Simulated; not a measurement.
# C2F6Rb2Sb2, PBEsol: a self-consistent calculation at fixed positions

Program: an electronic-structure code (development build), plane waves with its own PAW datasets. The cell is a known structure type with other elements put in, at an estimated volume. It was generated, and needn't be a real material.

## Input

Lengths are in Å, energies in eV and positions fractional. Keys for the starting density, mixing and convergence are left out.

```yaml
crystal:
  lattice:
    - [7.285263, 0.0, 0.0]
    - [-0.992711, 4.078445, 0.0]
    - [-2.868987, -2.274635, 7.565066]
  atoms:
    - { symbol: C, position: [0.7687, 0.4343, 0.0704] }
    - { symbol: C, position: [0.2313, 0.5657, 0.9296] }
    - { symbol: F, position: [0.435, 0.403, 0.32] }
    - { symbol: F, position: [0.565, 0.597, 0.68] }
    - { symbol: Rb, position: [0.6864, 0.0097, 0.3447] }
    - { symbol: Rb, position: [0.3136, 0.9903, 0.6553] }
    - { symbol: Sb, position: [0.1626, 0.3091, 0.2099] }
    - { symbol: Sb, position: [0.8374, 0.6909, 0.7901] }
    - { symbol: F, position: [0.125, 0.306, 0.415] }
    - { symbol: F, position: [0.875, 0.694, 0.585] }
    - { symbol: F, position: [0.236, 0.764, 0.301] }
    - { symbol: F, position: [0.764, 0.236, 0.699] }
kpoints:
  mp_grid: { grid: [3, 5, 3], shift: [0.5, 0.5, 0.0] }
magnetization:
  spin_polarized: false
scf:
  occupations: { method: fermi_dirac, width: 0.0215 }
  lower_state_search: "off"
hamiltonian:
  pseudopotentials: { kind: paw }
  xc: pbesol
basis:
  ecutwfc: 420
```

## Result

- Free energy: -24535.5771 eV per cell, -2044.6314 eV per atom (its zero depends on the PAW datasets)
- Energy extrapolated to zero smearing: -24535.5647 eV per cell
- Valence electrons: 98
- k-points at the start of the run: 23
- Spin: not polarised

Electrons near each atom are the smooth valence density's integral over a sphere (radii in Å: C 1.06, F 0.96, Rb 1.40, Sb 1.40). The spheres may overlap, only waves up to 11 Å⁻¹ are summed, and the values aren't ionic charges.

| Atom | Electrons |
|---|---|
| C 1 | 3.01 |
| C 2 | 3.01 |
| F 3 | 6.83 |
| F 4 | 6.83 |
| Rb 5 | 7.48 |
| Rb 6 | 7.48 |
| Sb 7 | 14.21 |
| Sb 8 | 14.21 |
| F 9 | 6.80 |
| F 10 | 6.80 |
| F 11 | 6.84 |
| F 12 | 6.84 |

Long-wave Fourier components of the smooth valence density, as its integral over the cell times exp(-iG·r), in electrons:

| h k l | d, Å | Re | Im |
|---|---|---|---|
| 0 0 1 | 7.565 | -16.8 | 0.00 |
| 1 0 0 | 6.480 | 7.00 | 0.00 |
| 1 0 -1 | 6.341 | 33.1 | 0.00 |
| 1 0 1 | 4.163 | -24.0 | 0.00 |
| 1 0 -2 | 4.053 | -1.69 | 0.00 |
| 0 1 -1 | 3.967 | 15.9 | 0.00 |
| 1 -1 0 | 3.958 | 10.1 | 0.00 |
| 0 1 0 | 3.906 | -14.8 | 0.00 |
| 0 0 2 | 3.783 | -29.6 | 0.00 |
| 1 -1 1 | 3.575 | 19.9 | 0.00 |
| 2 0 -1 | 3.538 | 20.1 | 0.00 |
| 1 -1 -1 | 3.443 | -23.9 | 0.00 |
| 2 0 0 | 3.240 | -22.6 | 0.00 |
| 0 1 -2 | 3.220 | 4.82 | 0.00 |

This state isn't known to be the ground state.
